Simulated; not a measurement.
# Mo6Se8Sn, PBE: a self-consistent calculation at fixed positions

Program: an electronic-structure code (development build), plane waves with its own PAW datasets. The cell is disordered. It was generated, and needn't be a real material.

## Input

Lengths are in Å, energies in eV and positions fractional. Keys for the starting density, mixing and convergence are left out.

```yaml
crystal:
  lattice:
    - [7.158802, 1.237398, -0.301451]
    - [1.036829, 6.757928, 0.028365]
    - [0.283025, -0.027273, 6.877465]
  atoms:
    - { symbol: Mo, position: [0.933017, 0.060021, 0.280141] }
    - { symbol: Mo, position: [0.683056, 0.370478, 0.695406] }
    - { symbol: Mo, position: [0.392434, 0.940619, 0.684128] }
    - { symbol: Mo, position: [0.742519, 0.964459, 0.913597] }
    - { symbol: Mo, position: [0.431602, 0.278809, 0.378911] }
    - { symbol: Mo, position: [0.07489, 0.748526, 0.610078] }
    - { symbol: Se, position: [0.379972, 0.006063, 0.091439] }
    - { symbol: Se, position: [0.154303, 0.752111, 0.011815] }
    - { symbol: Se, position: [0.05486, 0.508657, 0.252429] }
    - { symbol: Se, position: [0.050504, 0.134905, 0.902211] }
    - { symbol: Se, position: [0.380982, 0.371578, 0.9754] }
    - { symbol: Se, position: [0.936526, 0.535432, 0.895531] }
    - { symbol: Sn, position: [0.716275, 0.734062, 0.422295] }
    - { symbol: Se, position: [0.076023, 0.280304, 0.55808] }
    - { symbol: Se, position: [0.362271, 0.709663, 0.326033] }
kpoints:
  mp_grid: { grid: [3, 3, 3], shift: [0.5, 0.0, 0.0] }
magnetization:
  spin_polarized: false
scf:
  occupations: { method: fermi_dirac }
  lower_state_search: "off"
hamiltonian:
  pseudopotentials: { kind: paw }
  xc: pbe
basis:
  ecutwfc: 420
```

## Result

- Free energy: -79497.0850 eV per cell, -5299.8057 eV per atom (its zero depends on the PAW datasets)
- Energy extrapolated to zero smearing: -79496.7725 eV per cell
- Valence electrons: 226
- k-points at the start of the run: 14
- Spin: not polarised

Electrons near each atom are the smooth valence density's integral over a sphere (radii in Å: Mo 1.40, Se 1.40, Sn 1.40). The spheres may overlap, only waves up to 11 Å⁻¹ are summed, and the values aren't ionic charges.

| Atom | Electrons |
|---|---|
| Mo 1 | 12.19 |
| Mo 2 | 12.17 |
| Mo 3 | 12.25 |
| Mo 4 | 12.23 |
| Mo 5 | 12.19 |
| Mo 6 | 12.29 |
| Se 7 | 15.09 |
| Se 8 | 15.22 |
| Se 9 | 15.10 |
| Se 10 | 15.16 |
| Se 11 | 14.96 |
| Se 12 | 15.13 |
| Sn 13 | 12.19 |
| Se 14 | 15.05 |
| Se 15 | 15.05 |

Long-wave Fourier components of the smooth valence density, as its integral over the cell times exp(-iG·r), in electrons:

| h k l | d, Å | Re | Im |
|---|---|---|---|
| 1 0 0 | 6.895 | 24.7 | -31.5 |
| 0 0 1 | 6.883 | 14.1 | -1.09 |
| 0 1 0 | 6.484 | 1.79 | 2.52 |
| 1 1 0 | 5.714 | -11.2 | 1.49 |
| 1 0 -1 | 4.881 | 22.9 | -20.9 |
| 1 0 1 | 4.862 | -9.13 | -1.49 |
| 0 1 1 | 4.737 | 23.8 | 0.90 |
| 0 1 -1 | 4.702 | -1.64 | -6.02 |
| 1 1 1 | 4.404 | 12.8 | 15.7 |
| 1 1 -1 | 4.390 | -11.3 | 14.4 |
| 1 -1 0 | 4.116 | -15.3 | -2.89 |
| 2 1 0 | 3.546 | -4.63 | -12.0 |
| 1 -1 -1 | 3.544 | -24.0 | -8.73 |
| 1 -1 1 | 3.522 | 8.13 | -10.7 |

This state isn't known to be the ground state.
